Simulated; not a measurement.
# Sm8Cl4, PBE: a self-consistent calculation at fixed positions

Program: an electronic-structure code (development build), plane waves with its own PAW datasets. The cell is a known structure type with other elements put in, at an estimated volume. It was generated, and needn't be a real material.

## Input

Lengths are in Å, energies in eV and positions fractional. Keys for the starting density, mixing and convergence are left out.

```yaml
crystal:
  lattice:
    - [0.0, 0.0, 6.11094927]
    - [7.61394238, -7.61394238, 6.11094927]
    - [3.80697119, 3.80697119, -3.05547464]
  atoms:
    - { symbol: Sm, position: [0.6588, 0.25, 0.8176], spin: 5.0 }
    - { symbol: Sm, position: [0.6588, 0.75, 0.8176], spin: -5.0 }
    - { symbol: Sm, position: [0.1588, 0.0912, 0.5], spin: 5.0 }
    - { symbol: Sm, position: [0.1588, 0.5912, 0.5], spin: -5.0 }
    - { symbol: Sm, position: [0.3412, 0.25, 0.1824], spin: 5.0 }
    - { symbol: Sm, position: [0.3412, 0.75, 0.1824], spin: -5.0 }
    - { symbol: Sm, position: [0.8412, 0.4088, 0.5], spin: 5.0 }
    - { symbol: Sm, position: [0.8412, 0.9088, 0.5], spin: -5.0 }
    - { symbol: Cl, position: [0.25, 0.0, 0.0] }
    - { symbol: Cl, position: [0.25, 0.5, 0.0] }
    - { symbol: Cl, position: [0.75, 0.0, 0.0] }
    - { symbol: Cl, position: [0.75, 0.5, 0.0] }
kpoints:
  mp_grid: { grid: [4, 2, 4], shift: [0.0, 0.5, 0.0] }
magnetization:
  spin_polarized: true
scf:
  occupations: { method: gaussian, width: 0.0434 }
hamiltonian:
  pseudopotentials: { kind: paw }
  xc: pbe
basis:
  ecutwfc: 420
```

## Result

- Free energy: -70285.1443 eV per cell, -5857.0954 eV per atom (its zero depends on the PAW datasets)
- Energy extrapolated to zero smearing: -70285.1095 eV per cell
- Valence electrons: 156
- k-points at the start of the run: 9
- Spin: collinear
- Total spin moment of the cell: about 0.0 μB

Electrons near each atom are the smooth valence density's integral over a sphere (radii in Å: Sm 1.40, Cl 1.28). The spheres may overlap, only waves up to 11 Å⁻¹ are summed, and the values aren't ionic charges. The spin moments are the program's own, from other spheres that don't overlap.

| Atom | Electrons | Spin moment, μB |
|---|---|---|
| Sm 1 | 13.77 | 6.03 |
| Sm 2 | 13.77 | -6.03 |
| Sm 3 | 13.78 | 5.94 |
| Sm 4 | 13.78 | -5.94 |
| Sm 5 | 13.77 | 6.03 |
| Sm 6 | 13.77 | -6.03 |
| Sm 7 | 13.78 | 5.94 |
| Sm 8 | 13.78 | -5.94 |
| Cl 9 | 6.23 | 0.00 |
| Cl 10 | 6.23 | 0.00 |
| Cl 11 | 6.23 | 0.00 |
| Cl 12 | 6.23 | 0.00 |

Long-wave Fourier components of the smooth valence density, as its integral over the cell times exp(-iG·r), in electrons:

| h k l | d, Å | Re | Im |
|---|---|---|---|
| 0 0 1 | 5.384 | -8.06 | 0.00 |
| 0 2 0 | 5.384 | -7.88 | 0.00 |
| 1 0 0 | 4.766 | -0.08 | 0.00 |
| 1 0 -1 | 4.766 | 0.08 | 0.00 |
| 1 2 0 | 4.766 | 0.08 | 0.00 |
| 1 2 -1 | 4.766 | -0.08 | 0.00 |
| 0 2 1 | 3.807 | -16.6 | 0.00 |
| 0 2 -1 | 3.807 | -16.6 | 0.00 |
| 2 2 -1 | 3.055 | 57.0 | 0.00 |
| 1 2 1 | 2.974 | 53.1 | 0.00 |
| 1 4 0 | 2.974 | -53.0 | 0.00 |
| 1 -2 0 | 2.974 | 53.0 | 0.00 |
| 1 -2 -1 | 2.974 | -53.0 | 0.00 |
| 1 0 1 | 2.974 | -53.1 | 0.00 |

A later search on this cell and these settings reached a state 20 meV per atom lower, so the state above isn't the ground state. An open f shell has many self-consistent states, and a run often ends in a higher one.
